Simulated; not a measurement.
# Mn4Ge4Er4H4O4In4Br4, PBE: a self-consistent calculation at fixed positions

Program: an electronic-structure code (development build), plane waves with its own PAW datasets. The cell is a stack of two films. It was generated, and needn't be a real material.

## Input

Lengths are in Å, energies in eV and positions fractional. Keys for the starting density, mixing and convergence are left out.

```yaml
crystal:
  lattice:
    - [4.091413, -0.026532, 0.015485]
    - [0.046666, -7.152621, -0.002213]
    - [0.07152, 0.005811, 19.130757]
  atoms:
    - { symbol: Mn, position: [0.585849, 0.77142, 0.347499] }
    - { symbol: Mn, position: [0.083364, 0.999145, 0.133893] }
    - { symbol: Mn, position: [0.609666, 0.260579, 0.078422] }
    - { symbol: Mn, position: [0.099557, 0.50092, 0.293827] }
    - { symbol: Ge, position: [0.643196, 0.894135, 0.054158] }
    - { symbol: Ge, position: [0.093861, 0.863539, 0.271285] }
    - { symbol: Ge, position: [0.608714, 0.425754, 0.374099] }
    - { symbol: Ge, position: [0.108192, 0.348825, 0.164912] }
    - { symbol: Er, position: [0.593888, 0.653405, 0.187436] }
    - { symbol: Er, position: [0.089734, 0.113104, 0.399069] }
    - { symbol: Er, position: [0.600435, 0.177431, 0.253254] }
    - { symbol: Er, position: [0.108853, 0.602985, 0.033921] }
    - { symbol: H, position: [0.766389, 0.064099, 0.535114] }
    - { symbol: H, position: [0.242334, 0.944936, 0.797137] }
    - { symbol: H, position: [0.732501, 0.571708, 0.917287] }
    - { symbol: H, position: [0.25687, 0.453864, 0.655579] }
    - { symbol: O, position: [0.744951, 0.14344, 0.567319] }
    - { symbol: O, position: [0.193003, 0.881021, 0.837674] }
    - { symbol: O, position: [0.764127, 0.638412, 0.881037] }
    - { symbol: O, position: [0.251098, 0.381777, 0.612341] }
    - { symbol: In, position: [0.76313, 0.96842, 0.901057] }
    - { symbol: In, position: [0.248689, 0.059087, 0.637126] }
    - { symbol: In, position: [0.714296, 0.441523, 0.55301] }
    - { symbol: In, position: [0.238204, 0.535209, 0.811632] }
    - { symbol: Br, position: [0.242395, 0.80623, 0.498486] }
    - { symbol: Br, position: [0.753934, 0.208651, 0.760632] }
    - { symbol: Br, position: [0.230224, 0.314123, 0.945947] }
    - { symbol: Br, position: [0.781507, 0.723576, 0.686716] }
kpoints:
  mp_grid: { grid: [5, 3, 1], shift: [0.5, 0.5, 0.0] }
magnetization:
  spin_polarized: false
scf:
  occupations: { method: fermi_dirac, width: 0.0752 }
  lower_state_search: "off"
hamiltonian:
  pseudopotentials: { kind: paw }
  xc: pbe
basis:
  ecutwfc: 420
```

## Result

- Free energy: -116977.4625 eV per cell, -4177.7665 eV per atom (its zero depends on the PAW datasets)
- Energy extrapolated to zero smearing: -116976.4878 eV per cell
- Valence electrons: 312
- k-points at the start of the run: 8
- Spin: not polarised

Electrons near each atom are the smooth valence density's integral over a sphere (radii in Å: Mn 1.40, Ge 1.40, Er 1.40, H 0.66, O 0.95, In 1.40, Br 1.40). The spheres may overlap, only waves up to 11 Å⁻¹ are summed, and the values aren't ionic charges.

| Atom | Electrons |
|---|---|
| Mn 1 | 14.21 |
| Mn 2 | 14.23 |
| Mn 3 | 14.10 |
| Mn 4 | 14.35 |
| Ge 5 | 12.95 |
| Ge 6 | 13.06 |
| Ge 7 | 12.93 |
| Ge 8 | 13.06 |
| Er 9 | 20.01 |
| Er 10 | 19.96 |
| Er 11 | 20.03 |
| Er 12 | 20.02 |
| H 13 | 1.46 |
| H 14 | 1.18 |
| H 15 | 1.43 |
| H 16 | 1.03 |
| O 17 | 5.95 |
| O 18 | 5.82 |
| O 19 | 5.90 |
| O 20 | 5.79 |
| In 21 | 11.26 |
| In 22 | 11.20 |
| In 23 | 11.31 |
| In 24 | 11.20 |
| Br 25 | 6.02 |
| Br 26 | 6.01 |
| Br 27 | 6.09 |
| Br 28 | 5.99 |

Long-wave Fourier components of the smooth valence density, as its integral over the cell times exp(-iG·r), in electrons:

| h k l | d, Å | Re | Im |
|---|---|---|---|
| 0 0 1 | 19.130 | 19.9 | -77.4 |
| 0 0 2 | 9.565 | -24.2 | -9.29 |
| 0 1 0 | 7.152 | -2.78 | -4.18 |
| 0 1 -1 | 6.701 | -2.20 | 21.4 |
| 0 1 1 | 6.698 | -8.32 | 23.9 |
| 0 0 3 | 6.377 | 9.56 | 7.23 |
| 0 1 -2 | 5.730 | 16.0 | -4.76 |
| 0 1 2 | 5.726 | -11.4 | -1.41 |
| 0 0 4 | 4.783 | -30.9 | -36.1 |
| 0 1 -3 | 4.761 | 1.69 | 6.67 |
| 0 1 3 | 4.758 | 0.23 | -2.83 |
| 1 0 0 | 4.091 | 5.89 | 3.23 |
| 1 0 1 | 4.007 | 12.3 | 9.05 |
| 1 0 -1 | 3.994 | -2.16 | -3.28 |

This state isn't known to be the ground state.
